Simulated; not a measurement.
# MgK2H4, PBE: a self-consistent calculation at fixed positions

Program: an electronic-structure code (development build), plane waves with its own PAW datasets. The cell is strained, with displaced atoms. It was generated, and needn't be a real material.

## Input

Lengths are in Å, energies in eV and positions fractional. Keys for the starting density, mixing and convergence are left out.

```yaml
crystal:
  lattice:
    - [0.216906, 4.062498, 0.076902]
    - [4.064668, 0.216906, -0.001882]
    - [2.143957, 2.010214, -6.855682]
  atoms:
    - { symbol: Mg, position: [0.995517, 0.000914, 0.008463] }
    - { symbol: K, position: [0.34702, 0.293656, 0.294419] }
    - { symbol: K, position: [0.617579, 0.658935, 0.702866] }
    - { symbol: H, position: [0.151547, 0.146994, 0.699389] }
    - { symbol: H, position: [0.863161, 0.849772, 0.296281] }
    - { symbol: H, position: [0.476776, 0.002225, 0.003353] }
    - { symbol: H, position: [0.979039, 0.523882, 0.004003] }
kpoints:
  mp_grid: { grid: [5, 5, 3], shift: [0.0, 0.5, 0.0] }
magnetization:
  spin_polarized: false
scf:
  occupations: { method: fermi_dirac }
  lower_state_search: "off"
hamiltonian:
  pseudopotentials: { kind: paw }
  xc: pbe
basis:
  ecutwfc: 420
```

## Result

- Free energy: -5064.4257 eV per cell, -723.4894 eV per atom (its zero depends on the PAW datasets)
- Energy extrapolated to zero smearing: -5064.4257 eV per cell
- Valence electrons: 32
- k-points at the start of the run: 38
- Spin: not polarised

Electrons near each atom are the smooth valence density's integral over a sphere (radii in Å: Mg 1.40, K 1.40, H 0.66). The spheres may overlap, only waves up to 11 Å⁻¹ are summed, and the values aren't ionic charges.

| Atom | Electrons |
|---|---|
| Mg 1 | 8.97 |
| K 2 | 7.86 |
| K 3 | 7.84 |
| H 4 | 0.62 |
| H 5 | 0.64 |
| H 6 | 0.66 |
| H 7 | 0.65 |

Long-wave Fourier components of the smooth valence density, as its integral over the cell times exp(-iG·r), in electrons:

| h k l | d, Å | Re | Im |
|---|---|---|---|
| 0 0 1 | 6.889 | 6.13 | -0.57 |
| 1 0 0 | 3.920 | 0.96 | -0.77 |
| 0 1 1 | 3.887 | -0.22 | -1.76 |
| 0 1 0 | 3.879 | 3.99 | -0.66 |
| 1 0 1 | 3.840 | 2.41 | -1.04 |
| 0 0 2 | 3.445 | -1.86 | -1.09 |
| 1 0 -1 | 3.093 | 14.9 | 1.63 |
| 0 1 2 | 3.042 | 14.0 | 0.69 |
| 0 1 -1 | 3.031 | 15.5 | 1.89 |
| 1 1 1 | 3.026 | 16.9 | 2.37 |
| 1 0 2 | 2.979 | 15.1 | 0.67 |
| 1 1 0 | 2.797 | 1.07 | -0.92 |
| 1 1 2 | 2.745 | 3.37 | -0.98 |
| 1 -1 0 | 2.719 | 15.6 | -0.52 |

This state isn't known to be the ground state.
